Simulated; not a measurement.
# MnScF6, r2SCAN +U: a self-consistent calculation at fixed positions

Program: an electronic-structure code (development build), plane waves with its own PAW datasets. The cell is a known structure type with other elements put in, then strained and with its atoms displaced. It was generated, and needn't be a real material.

## Input

Lengths are in Å, energies in eV and positions fractional. Keys for the starting density, mixing and convergence are left out.

```yaml
crystal:
  lattice:
    - [5.520518, 0.088253, 0.125168]
    - [-2.68383, 4.762339, -0.03306]
    - [0.060609, -3.173921, 4.82163]
  atoms:
    - { symbol: Mn, position: [0.497281, 0.002258, 0.502286] }
    - { symbol: Sc, position: [0.983715, 0.990643, 0.000935] }
    - { symbol: F, position: [0.34601, 0.485988, 0.246686] }
    - { symbol: F, position: [0.767167, 0.104737, 0.245128] }
    - { symbol: F, position: [0.131133, 0.889291, 0.233721] }
    - { symbol: F, position: [0.652492, 0.515777, 0.755771] }
    - { symbol: F, position: [0.237066, 0.891464, 0.751466] }
    - { symbol: F, position: [0.854393, 0.098238, 0.760372] }
kpoints:
  mp_grid: { grid: [4, 5, 4], shift: [0.5, 0.0, 0.0] }
magnetization:
  spin_polarized: true
scf:
  occupations: { method: fermi_dirac }
hamiltonian:
  pseudopotentials: { kind: paw }
  xc: r2scan
  hubbard:
    projectors: all-electron-ortho-atomic
    sites: [{ species: Mn, l: d, u_eff: 2.1 }]
basis:
  ecutwfc: 500
```

## Result

- Free energy: -10911.3461 eV per cell, -1363.9183 eV per atom (its zero depends on the PAW datasets)
- Energy extrapolated to zero smearing: -10911.3288 eV per cell
- Valence electrons: 68
- k-points at the start of the run: 40
- Spin: collinear
- Total spin moment of the cell: about 4.0 μB

Electrons near each atom are the smooth valence density's integral over a sphere (radii in Å: Mn 1.40, Sc 1.40, F 0.96). The spheres may overlap, only waves up to 11 Å⁻¹ are summed, and the values aren't ionic charges. The spin moments are the program's own, from other spheres that don't overlap.

| Atom | Electrons | Spin moment, μB |
|---|---|---|
| Mn 1 | 13.63 | 3.78 |
| Sc 2 | 10.14 | 0.00 |
| F 3 | 6.67 | -0.11 |
| F 4 | 6.75 | -0.02 |
| F 5 | 6.73 | 0.00 |
| F 6 | 6.70 | -0.07 |
| F 7 | 6.71 | -0.04 |
| F 8 | 6.73 | 0.01 |

Eigenvalues of the Hubbard occupation matrices (spin up; spin down):

- Mn 1 3d: 0.50 0.98 0.99 0.99 0.99; 0.03 0.03 0.04 0.10 0.12

Long-wave Fourier components of the smooth valence density, as its integral over the cell times exp(-iG·r), in electrons:

| h k l | d, Å | Re | Im |
|---|---|---|---|
| 0 0 1 | 4.837 | -2.31 | 0.16 |
| 1 0 0 | 4.663 | -1.83 | 0.94 |
| 0 1 -1 | 4.546 | -2.02 | 0.36 |
| 1 -1 0 | 4.444 | -2.17 | 0.24 |
| 0 1 0 | 4.027 | 26.2 | 0.86 |
| 1 -1 1 | 4.018 | 26.5 | 0.03 |
| 1 0 -1 | 3.949 | 26.4 | 1.86 |
| 1 0 1 | 2.971 | 10.1 | 0.12 |
| 0 1 -2 | 2.880 | 8.78 | 0.75 |
| 1 -1 -1 | 2.831 | 9.34 | 0.79 |
| 1 1 -1 | 2.808 | 2.08 | 1.40 |
| 2 -1 0 | 2.757 | 1.03 | 1.32 |
| 1 -2 1 | 2.732 | 1.93 | 0.15 |
| 1 -1 2 | 2.510 | -6.01 | 0.08 |

This state isn't known to be the ground state.
